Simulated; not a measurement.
# BaIrO3, a composed functional: a self-consistent calculation at fixed positions

Program: an electronic-structure code (development build), plane waves with its own PAW datasets. The cell matches entry 2002425 of the Crystallography Open Database, at 0.995 times its volume per atom.

## Input

Lengths are in Å, energies in eV and positions fractional. Keys for the starting density, mixing and convergence are left out.

```yaml
crystal:
  lattice:
    - [4.09388, 0.0, 0.0]
    - [0.0, 4.09388, 0.0]
    - [0.0, 0.0, 4.09388]
  atoms:
    - { symbol: Ba, position: [0.5, 0.5, 0.5] }
    - { symbol: Ir, position: [0.0, 0.0, 0.0] }
    - { symbol: O, position: [0.0, 0.5, 0.0] }
    - { symbol: O, position: [0.5, 0.0, 0.0] }
    - { symbol: O, position: [0.0, 0.0, 0.5] }
kpoints:
  mp_grid: { grid: [3, 3, 3], shift: [0, 0, 0] }
magnetization:
  spin_polarized: false
scf:
  occupations: { method: gaussian, width: 0.1509 }
hamiltonian:
  pseudopotentials: { kind: paw }
  xc: { preset: r2scan0, exx: 0.112 }
basis:
  ecutwfc: 500
```

## Result

The hybrid ran on the mesh above. Its free energy and density were then corrected to a 5×5×5 mesh, by adding the change that an r2SCAN run showed between the two meshes.

- Free energy: -19617.0339 eV per cell, -3923.4068 eV per atom (its zero depends on the PAW datasets)
- Valence electrons: 45
- k-points at the start of the run: 4
- Spin: not polarised

Electrons near each atom are the smooth valence density's integral over a sphere (radii in Å: Ba 1.40, Ir 1.40, O 0.95). The spheres may overlap, only waves up to 11 Å⁻¹ are summed, and the values aren't ionic charges.

| Atom | Electrons |
|---|---|
| Ba 1 | 7.38 |
| Ir 2 | 16.05 |
| O 3 | 5.72 |
| O 4 | 5.72 |
| O 5 | 5.72 |

Long-wave Fourier components of the smooth valence density, as the integral over the cell of the density times exp(-iG·r), in electrons:

| h k l | d, Å | Re | Im |
|---|---|---|---|
| 0 0 1 | 4.094 | 12.1 | 0.00 |
| 0 1 0 | 4.094 | 12.1 | 0.00 |
| 1 0 0 | 4.094 | 12.1 | 0.00 |
| 0 1 1 | 2.895 | 8.13 | 0.00 |
| 0 1 -1 | 2.895 | 8.13 | 0.00 |
| 1 0 1 | 2.895 | 8.13 | 0.00 |
| 1 0 -1 | 2.895 | 8.13 | 0.00 |
| 1 1 0 | 2.895 | 8.13 | 0.00 |
| 1 -1 0 | 2.895 | 8.13 | 0.00 |
| 1 1 1 | 2.364 | -5.58 | 0.00 |
| 1 1 -1 | 2.364 | -5.58 | 0.00 |
| 1 -1 1 | 2.364 | -5.58 | 0.00 |
| 1 -1 -1 | 2.364 | -5.58 | 0.00 |
| 0 0 2 | 2.047 | 16.2 | 0.00 |

This state isn't known to be the ground state.
